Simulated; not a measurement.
# Cl8Sn2, r2SCAN: a self-consistent calculation at fixed positions

Program: an electronic-structure code (development build), plane waves with its own PAW datasets. The cell is a known structure type with other elements put in, then strained and with its atoms displaced. It was generated, and needn't be a real material.

## Input

Lengths are in Å, energies in eV and positions fractional. Keys for the starting density, mixing and convergence are left out.

```yaml
crystal:
  lattice:
    - [0.011405, 7.080551, 0.123013]
    - [4.132978, -3.453968, 4.597716]
    - [4.456179, 3.467574, -4.596658]
  atoms:
    - { symbol: Cl, position: [0.681797, 0.194313, 0.830541] }
    - { symbol: Cl, position: [0.351258, 0.817705, 0.111829] }
    - { symbol: Cl, position: [0.254102, 0.750205, 0.693087] }
    - { symbol: Cl, position: [0.198655, 0.263418, 0.328437] }
    - { symbol: Cl, position: [0.754399, 0.258825, 0.288444] }
    - { symbol: Cl, position: [0.772791, 0.729439, 0.717617] }
    - { symbol: Cl, position: [0.212619, 0.243481, 0.78743] }
    - { symbol: Cl, position: [0.762594, 0.74136, 0.17109] }
    - { symbol: Sn, position: [0.243402, 0.036282, 0.986098] }
    - { symbol: Sn, position: [0.808676, 0.999106, 0.985969] }
kpoints:
  mp_grid: { grid: [3, 3, 3], shift: [0.5, 0.5, 0.5] }
magnetization:
  spin_polarized: false
scf:
  occupations: { method: fermi_dirac }
  lower_state_search: "off"
hamiltonian:
  pseudopotentials: { kind: paw }
  xc: r2scan
basis:
  ecutwfc: 500
```

## Result

- Free energy: -20753.9030 eV per cell, -2075.3903 eV per atom (its zero depends on the PAW datasets)
- Energy extrapolated to zero smearing: -20753.9004 eV per cell
- Valence electrons: 84
- k-points at the start of the run: 14
- Spin: not polarised

Electrons near each atom are the smooth valence density's integral over a sphere (radii in Å: Cl 1.28, Sn 1.40). The spheres may overlap, only waves up to 11 Å⁻¹ are summed, and the values aren't ionic charges.

| Atom | Electrons |
|---|---|
| Cl 1 | 6.22 |
| Cl 2 | 6.23 |
| Cl 3 | 6.15 |
| Cl 4 | 6.11 |
| Cl 5 | 6.16 |
| Cl 6 | 6.23 |
| Cl 7 | 6.19 |
| Cl 8 | 6.17 |
| Sn 9 | 12.06 |
| Sn 10 | 12.25 |

Long-wave Fourier components of the smooth valence density, as its integral over the cell times exp(-iG·r), in electrons:

| h k l | d, Å | Re | Im |
|---|---|---|---|
| 0 0 1 | 6.420 | 27.7 | 4.30 |
| 0 1 0 | 6.210 | 26.1 | -2.59 |
| 1 0 0 | 5.731 | 3.22 | 0.32 |
| 1 -1 1 | 5.544 | 6.53 | 0.12 |
| 1 0 1 | 5.473 | 3.62 | 2.05 |
| 1 -1 0 | 5.449 | 6.11 | 1.40 |
| 0 1 -1 | 4.657 | 26.1 | -1.43 |
| 0 1 1 | 4.292 | 19.6 | 3.33 |
| 1 0 -1 | 3.627 | -2.13 | 1.06 |
| 1 1 0 | 3.556 | -1.61 | -3.59 |
| 2 -1 1 | 3.539 | -15.0 | 3.79 |
| 1 -1 2 | 3.537 | 0.92 | 2.14 |
| 1 -1 -1 | 3.464 | 1.23 | -0.93 |
| 1 -2 1 | 3.459 | 4.53 | -0.54 |

This state isn't known to be the ground state.
